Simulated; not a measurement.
# Zn2Sb4Rh8, r2SCAN: a self-consistent calculation at fixed positions

Program: an electronic-structure code (development build), plane waves with its own PAW datasets. The cell is a known structure type with other elements put in, at an estimated volume. It was generated, and needn't be a real material.

## Input

Lengths are in Å, energies in eV and positions fractional. Keys for the starting density, mixing and convergence are left out.

```yaml
crystal:
  lattice:
    - [0.0, 4.99221471, 4.99221471]
    - [4.99221471, 0.0, 4.99221471]
    - [4.99221471, 4.99221471, 0.0]
  atoms:
    - { symbol: Zn, position: [0.125, 0.125, 0.125] }
    - { symbol: Zn, position: [0.875, 0.875, 0.875] }
    - { symbol: Sb, position: [0.5, 0.5, 0.5] }
    - { symbol: Sb, position: [0.0, 0.5, 0.5] }
    - { symbol: Sb, position: [0.5, 0.5, 0.0] }
    - { symbol: Sb, position: [0.5, 0.0, 0.5] }
    - { symbol: Rh, position: [0.2611, 0.2611, 0.2611] }
    - { symbol: Rh, position: [0.2833, 0.7389, 0.7389] }
    - { symbol: Rh, position: [0.2611, 0.2611, 0.7167] }
    - { symbol: Rh, position: [0.7389, 0.2833, 0.7389] }
    - { symbol: Rh, position: [0.7167, 0.2611, 0.2611] }
    - { symbol: Rh, position: [0.7389, 0.7389, 0.7389] }
    - { symbol: Rh, position: [0.2611, 0.7167, 0.2611] }
    - { symbol: Rh, position: [0.7389, 0.7389, 0.2833] }
kpoints:
  mp_grid: { grid: [3, 3, 3], shift: [0.0, 0.0, 0.0] }
magnetization:
  spin_polarized: false
scf:
  occupations: { method: fermi_dirac }
  lower_state_search: "off"
hamiltonian:
  pseudopotentials: { kind: paw }
  xc: r2scan
basis:
  ecutwfc: 500
```

## Result

- Free energy: -83962.9188 eV per cell, -5997.3513 eV per atom (its zero depends on the PAW datasets)
- Energy extrapolated to zero smearing: -83962.7385 eV per cell
- Valence electrons: 220
- k-points at the start of the run: 4
- Spin: not polarised

Electrons near each atom are the smooth valence density's integral over a sphere (radii in Å: Zn 1.40, Sb 1.40, Rh 1.40). The spheres may overlap, only waves up to 11 Å⁻¹ are summed, and the values aren't ionic charges.

| Atom | Electrons |
|---|---|
| Zn 1 | 11.75 |
| Zn 2 | 11.75 |
| Sb 3 | 14.03 |
| Sb 4 | 14.03 |
| Sb 5 | 14.03 |
| Sb 6 | 14.03 |
| Rh 7 | 16.69 |
| Rh 8 | 16.69 |
| Rh 9 | 16.69 |
| Rh 10 | 16.69 |
| Rh 11 | 16.69 |
| Rh 12 | 16.69 |
| Rh 13 | 16.69 |
| Rh 14 | 16.69 |

Long-wave Fourier components of the smooth valence density, as its integral over the cell times exp(-iG·r), in electrons:

| h k l | d, Å | Re | Im |
|---|---|---|---|
| 0 0 1 | 5.764 | -22.6 | 0.00 |
| 0 1 0 | 5.764 | -22.6 | 0.00 |
| 1 0 0 | 5.764 | -22.6 | 0.00 |
| 1 1 1 | 5.764 | 22.6 | 0.00 |
| 0 1 -1 | 3.530 | 20.2 | 0.00 |
| 1 0 -1 | 3.530 | 20.2 | 0.00 |
| 1 1 2 | 3.530 | -20.2 | 0.00 |
| 1 2 1 | 3.530 | -20.2 | 0.00 |
| 1 -1 0 | 3.530 | 20.2 | 0.00 |
| 2 1 1 | 3.530 | -20.2 | 0.00 |
| 0 1 2 | 3.010 | -26.6 | 0.00 |
| 0 2 1 | 3.010 | -26.6 | 0.00 |
| 1 0 2 | 3.010 | -26.6 | 0.00 |
| 1 1 -1 | 3.010 | 26.6 | 0.00 |

This state isn't known to be the ground state.
